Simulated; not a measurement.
# Zn8Pd4O16, a composed functional: a self-consistent calculation at fixed positions

Program: an electronic-structure code (development build), plane waves with its own PAW datasets. The cell is a slab in vacuum. It was generated, and needn't be a real material.

## Input

Lengths are in Å, energies in eV and positions fractional. Keys for the starting density, mixing and convergence are left out.

```yaml
crystal:
  lattice:
    - [5.800035, 0.0, 0.0]
    - [3.248079, -5.127964, 0.0]
    - [0.0, 0.0, 25.99928682]
  atoms:
    - { symbol: Zn, position: [0.790298, 0.839432, 0.48099436] }
    - { symbol: Zn, position: [0.151357, 0.114818, 0.66886684] }
    - { symbol: Zn, position: [0.828375, 0.332694, 0.48297712] }
    - { symbol: Zn, position: [0.206895, 0.602462, 0.67306796] }
    - { symbol: Zn, position: [0.595923, 0.666869, 0.37879345] }
    - { symbol: Zn, position: [0.020291, 0.955435, 0.57475089] }
    - { symbol: Zn, position: [0.310931, 0.776321, 0.47322409] }
    - { symbol: Zn, position: [0.749906, 0.095577, 0.66798551] }
    - { symbol: Pd, position: [0.921593, 0.012134, 0.36658217] }
    - { symbol: Pd, position: [0.325364, 0.256754, 0.54129411] }
    - { symbol: Pd, position: [0.31434, 0.2978, 0.40256942] }
    - { symbol: Pd, position: [0.690771, 0.60588, 0.59514688] }
    - { symbol: O, position: [0.46858, 0.434123, 0.4282095] }
    - { symbol: O, position: [0.83027, 0.821801, 0.62484621] }
    - { symbol: O, position: [0.75434, 0.320048, 0.33502991] }
    - { symbol: O, position: [0.202641, 0.648151, 0.51813636] }
    - { symbol: O, position: [0.307671, 0.283685, 0.33516404] }
    - { symbol: O, position: [0.649796, 0.621222, 0.52485678] }
    - { symbol: O, position: [0.324696, 0.782689, 0.33961709] }
    - { symbol: O, position: [0.657504, 0.13458, 0.52280609] }
    - { symbol: O, position: [0.476314, 0.922205, 0.43327303] }
    - { symbol: O, position: [0.832443, 0.278166, 0.6226846] }
    - { symbol: O, position: [0.815532, 0.799025, 0.32693205] }
    - { symbol: O, position: [0.150103, 0.101014, 0.53000199] }
    - { symbol: O, position: [0.976073, 0.425647, 0.43117333] }
    - { symbol: O, position: [0.354407, 0.816681, 0.62090131] }
    - { symbol: O, position: [0.937923, 0.963096, 0.43879055] }
    - { symbol: O, position: [0.329849, 0.272726, 0.62045506] }
kpoints:
  mp_grid: { grid: [4, 4, 1], shift: [0.0, 0.0, 0.0] }
magnetization:
  spin_polarized: false
scf:
  occupations: { method: gaussian, width: 0.0111 }
  lower_state_search: "off"
hamiltonian:
  pseudopotentials: { kind: paw }
  xc: { exchange: { rpbe: 0.81, rpw86: 0.19 }, correlation: lyp }
efield:
  axis: 3
  dipole_correction: true
basis:
  ecutwfc: 420
```

## Result

- Free energy: -63666.7422 eV per cell, -2273.8122 eV per atom (its zero depends on the PAW datasets)
- Energy extrapolated to zero smearing: -63666.7416 eV per cell
- Valence electrons: 264
- k-points at the start of the run: 10
- Spin: not polarised

Electrons near each atom are the smooth valence density's integral over a sphere (radii in Å: Zn 1.40, Pd 1.40, O 0.95). The spheres may overlap, only waves up to 11 Å⁻¹ are summed, and the values aren't ionic charges.

| Atom | Electrons |
|---|---|
| Zn 1 | 12.18 |
| Zn 2 | 11.48 |
| Zn 3 | 12.15 |
| Zn 4 | 10.99 |
| Zn 5 | 12.22 |
| Zn 6 | 11.90 |
| Zn 7 | 12.54 |
| Zn 8 | 11.87 |
| Pd 9 | 17.75 |
| Pd 10 | 18.31 |
| Pd 11 | 18.72 |
| Pd 12 | 18.22 |
| O 13 | 5.87 |
| O 14 | 5.68 |
| O 15 | 5.53 |
| O 16 | 5.74 |
| O 17 | 5.46 |
| O 18 | 5.78 |
| O 19 | 5.57 |
| O 20 | 5.86 |
| O 21 | 5.73 |
| O 22 | 5.83 |
| O 23 | 5.35 |
| O 24 | 5.88 |
| O 25 | 5.74 |
| O 26 | 5.75 |
| O 27 | 5.79 |
| O 28 | 5.55 |

Long-wave Fourier components of the smooth valence density, as its integral over the cell times exp(-iG·r), in electrons:

| h k l | d, Å | Re | Im |
|---|---|---|---|
| 0 0 1 | 25.999 | -205 | 4.61 |
| 0 0 2 | 13.000 | 75.5 | -1.96 |
| 0 0 3 | 8.666 | 28.8 | -5.12 |
| 0 0 4 | 6.500 | -49.7 | 7.25 |
| 0 0 5 | 5.200 | 7.99 | -0.55 |
| 1 1 0 | 5.193 | 13.6 | 0.36 |
| 0 1 0 | 5.128 | 16.1 | -6.43 |
| 1 1 1 | 5.092 | -4.98 | 4.81 |
| 1 1 -1 | 5.092 | -9.28 | 1.27 |
| 0 1 1 | 5.031 | -7.72 | 6.54 |
| 0 1 -1 | 5.031 | -12.3 | 1.97 |
| 1 0 0 | 4.900 | 4.63 | 0.95 |
| 1 1 2 | 4.822 | -12.5 | -8.16 |
| 1 1 -2 | 4.822 | 0.95 | -8.26 |

This state isn't known to be the ground state.
